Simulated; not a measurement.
# Mg4Sb4Ba2Fe, revPBE: a self-consistent calculation at fixed positions

Program: an electronic-structure code (development build), plane waves with its own PAW datasets. The cell is a crystal's, with a point defect. It was generated, and needn't be a real material.

## Input

Lengths are in Å, energies in eV and positions fractional. Keys for the starting density, mixing and convergence are left out.

```yaml
crystal:
  lattice:
    - [6.986752, 4.015762, -0.029758]
    - [-2.280904, 3.932601, -0.006032]
    - [-0.020145, -0.023458, 8.125926]
  atoms:
    - { symbol: Mg, position: [0.167277, 0.493311, 0.621729] }
    - { symbol: Mg, position: [0.67375, 0.014227, 0.619628] }
    - { symbol: Mg, position: [0.330677, 0.977113, 0.376287] }
    - { symbol: Mg, position: [0.847968, 0.484623, 0.371394] }
    - { symbol: Sb, position: [0.179034, 0.501981, 0.263991] }
    - { symbol: Sb, position: [0.654741, 0.025862, 0.259498] }
    - { symbol: Sb, position: [0.34424, 0.988768, 0.71749] }
    - { symbol: Sb, position: [0.832233, 0.470784, 0.736475] }
    - { symbol: Ba, position: [0.000713, 0.012081, 0.003091] }
    - { symbol: Ba, position: [0.503878, 0.490972, 0.999333] }
    - { symbol: Fe, position: [0.982648, 0.983478, 0.418482], spin: 4.0 }
kpoints:
  mp_grid: { grid: [3, 4, 3], shift: [0.0, 0.0, 0.0] }
magnetization:
  spin_polarized: true
scf:
  occupations: { method: fermi_dirac }
hamiltonian:
  pseudopotentials: { kind: paw }
  xc: revpbe
basis:
  ecutwfc: 420
```

## Result

- Free energy: -50067.0934 eV per cell, -4551.5539 eV per atom (its zero depends on the PAW datasets)
- Energy extrapolated to zero smearing: -50067.0267 eV per cell
- Valence electrons: 136
- k-points at the start of the run: 19
- Spin: collinear
- Total spin moment of the cell: about 2.6 μB

Electrons near each atom are the smooth valence density's integral over a sphere (radii in Å: Mg 1.40, Sb 1.40, Ba 1.40, Fe 1.40). The spheres may overlap, only waves up to 11 Å⁻¹ are summed, and the values aren't ionic charges. The spin moments are the program's own, from other spheres that don't overlap.

| Atom | Electrons | Spin moment, μB |
|---|---|---|
| Mg 1 | 8.97 | -0.01 |
| Mg 2 | 9.01 | 0.00 |
| Mg 3 | 9.08 | 0.00 |
| Mg 4 | 9.14 | -0.02 |
| Sb 5 | 13.32 | 0.01 |
| Sb 6 | 13.29 | 0.01 |
| Sb 7 | 13.31 | 0.02 |
| Sb 8 | 13.30 | 0.03 |
| Ba 9 | 7.40 | -0.01 |
| Ba 10 | 7.41 | 0.00 |
| Fe 11 | 15.32 | 2.37 |

Long-wave Fourier components of the smooth valence density, as its integral over the cell times exp(-iG·r), in electrons:

| h k l | d, Å | Re | Im |
|---|---|---|---|
| 0 0 1 | 8.126 | -29.2 | -8.28 |
| 1 0 0 | 8.058 | 13.6 | 0.97 |
| 1 0 -1 | 5.743 | -11.3 | 7.36 |
| 1 0 1 | 5.701 | -13.3 | -5.96 |
| 0 1 0 | 4.546 | 13.5 | -3.14 |
| 0 0 2 | 4.063 | -25.0 | 8.12 |
| 2 0 0 | 4.029 | -12.8 | 4.32 |
| 0 1 -1 | 3.972 | -13.7 | 5.00 |
| 1 -1 0 | 3.966 | -20.6 | 2.15 |
| 0 1 1 | 3.963 | -11.2 | -7.56 |
| 1 1 0 | 3.953 | -9.00 | 2.25 |
| 1 0 -2 | 3.639 | 9.65 | -12.2 |
| 2 0 -1 | 3.620 | 27.0 | 1.61 |
| 1 0 2 | 3.617 | 5.88 | 12.7 |

This state isn't known to be the ground state.
